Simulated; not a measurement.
# GaPSb2In2, a composed functional: a self-consistent calculation at fixed positions

Program: an electronic-structure code (development build), plane waves with its own PAW datasets. The cell is a stack of two films. It was generated, and needn't be a real material.

## Input

Lengths are in Å, energies in eV and positions fractional. Keys for the starting density, mixing and convergence are left out.

```yaml
crystal:
  lattice:
    - [4.338766, -0.002068, -0.031066]
    - [2.167592, 3.695822, 0.035783]
    - [-0.089638, 0.170974, 12.04229]
  atoms:
    - { symbol: Ga, position: [0.090305, 0.9299, 0.176746] }
    - { symbol: P, position: [0.042867, 0.973208, 0.031263] }
    - { symbol: Sb, position: [0.990147, 0.661698, 0.459224] }
    - { symbol: Sb, position: [0.309071, 0.000339, 0.807013] }
    - { symbol: In, position: [0.652134, 0.336398, 0.371703] }
    - { symbol: In, position: [0.977535, 0.677123, 0.731848] }
kpoints:
  mp_grid: { grid: [5, 5, 2], shift: [0.0, 0.0, 0.5] }
magnetization:
  spin_polarized: false
scf:
  occupations: { method: fermi_dirac }
  lower_state_search: "off"
hamiltonian:
  pseudopotentials: { kind: paw }
  xc: { exchange: rpw86, correlation: pbe }
basis:
  ecutwfc: 420
```

## Result

- Free energy: -28938.5340 eV per cell, -4823.0890 eV per atom (its zero depends on the PAW datasets)
- Energy extrapolated to zero smearing: -28938.4858 eV per cell
- Valence electrons: 74
- k-points at the start of the run: 25
- Spin: not polarised

Electrons near each atom are the smooth valence density's integral over a sphere (radii in Å: Ga 1.40, P 1.39, Sb 1.40, In 1.40). The spheres may overlap, only waves up to 11 Å⁻¹ are summed, and the values aren't ionic charges.

| Atom | Electrons |
|---|---|
| Ga 1 | 12.53 |
| P 2 | 5.06 |
| Sb 3 | 13.21 |
| Sb 4 | 13.24 |
| In 5 | 11.58 |
| In 6 | 11.64 |

Long-wave Fourier components of the smooth valence density, as its integral over the cell times exp(-iG·r), in electrons:

| h k l | d, Å | Re | Im |
|---|---|---|---|
| 0 0 1 | 12.038 | -8.63 | 0.97 |
| 0 0 2 | 6.019 | -13.0 | 12.4 |
| 0 0 3 | 4.013 | -15.0 | -27.6 |
| 1 0 0 | 3.743 | 21.3 | -6.60 |
| 1 1 0 | 3.740 | 6.59 | 5.27 |
| 0 1 0 | 3.696 | 7.95 | 13.8 |
| 1 0 -1 | 3.601 | -10.7 | -10.1 |
| 1 1 1 | 3.574 | 8.74 | -35.6 |
| 1 1 -1 | 3.570 | 2.52 | 8.98 |
| 0 1 1 | 3.561 | 11.5 | -0.06 |
| 1 0 1 | 3.547 | 5.37 | -13.7 |
| 0 1 -1 | 3.506 | 25.1 | -3.54 |
| 1 0 -2 | 3.217 | 5.28 | 19.4 |
| 0 1 2 | 3.190 | -3.25 | -8.95 |

This state isn't known to be the ground state.
